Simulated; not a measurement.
# Cr2O2Cl2, PBE: a self-consistent calculation at fixed positions

Program: an electronic-structure code (development build), plane waves with its own PAW datasets. The cell is disordered. It was generated, and needn't be a real material.

## Input

Lengths are in Å, energies in eV and positions fractional. Keys for the starting density, mixing and convergence are left out.

```yaml
crystal:
  lattice:
    - [5.774857, -0.240555, -0.307409]
    - [0.306223, 4.526778, -0.477818]
    - [-0.195365, -0.479658, 4.232245]
  atoms:
    - { symbol: Cr, position: [0.356795, 0.211407, 0.974349] }
    - { symbol: Cr, position: [0.129902, 0.793517, 0.348164] }
    - { symbol: O, position: [0.904137, 0.159023, 0.762837] }
    - { symbol: O, position: [0.734844, 0.694857, 0.010985] }
    - { symbol: Cl, position: [0.616909, 0.813598, 0.524247] }
    - { symbol: Cl, position: [0.814947, 0.309285, 0.28566] }
kpoints:
  mp_grid: { grid: [3, 4, 4], shift: [0.0, 0.5, 0.5] }
magnetization:
  spin_polarized: false
scf:
  occupations: { method: fermi_dirac }
  lower_state_search: "off"
hamiltonian:
  pseudopotentials: { kind: paw }
  xc: pbe
basis:
  ecutwfc: 420
```

## Result

- Free energy: -10034.3396 eV per cell, -1672.3899 eV per atom (its zero depends on the PAW datasets)
- Energy extrapolated to zero smearing: -10034.1349 eV per cell
- Valence electrons: 54
- k-points at the start of the run: 24
- Spin: not polarised

Electrons near each atom are the smooth valence density's integral over a sphere (radii in Å: Cr 1.40, O 0.95, Cl 1.28). The spheres may overlap, only waves up to 11 Å⁻¹ are summed, and the values aren't ionic charges.

| Atom | Electrons |
|---|---|
| Cr 1 | 12.54 |
| Cr 2 | 12.56 |
| O 3 | 5.30 |
| O 4 | 5.31 |
| Cl 5 | 6.04 |
| Cl 6 | 6.04 |

Long-wave Fourier components of the smooth valence density, as its integral over the cell times exp(-iG·r), in electrons:

| h k l | d, Å | Re | Im |
|---|---|---|---|
| 1 0 0 | 5.762 | 2.86 | -0.72 |
| 0 1 0 | 4.452 | 6.96 | 0.42 |
| 0 0 1 | 4.144 | 4.24 | -6.33 |
| 1 1 0 | 3.542 | -0.98 | 0.16 |
| 1 0 -1 | 3.516 | -3.68 | 2.54 |
| 1 -1 0 | 3.504 | 2.66 | -9.02 |
| 0 1 -1 | 3.426 | -11.3 | -16.3 |
| 1 0 1 | 3.231 | -11.3 | -6.35 |
| 1 1 -1 | 3.057 | -16.7 | 8.08 |
| 2 0 0 | 2.881 | -7.18 | 2.09 |
| 1 -1 1 | 2.844 | 2.23 | 1.24 |
| 0 1 1 | 2.750 | 7.38 | -9.73 |
| 1 -1 -1 | 2.534 | 19.6 | -11.9 |
| 2 0 -1 | 2.471 | 4.24 | 10.6 |

This state isn't known to be the ground state.
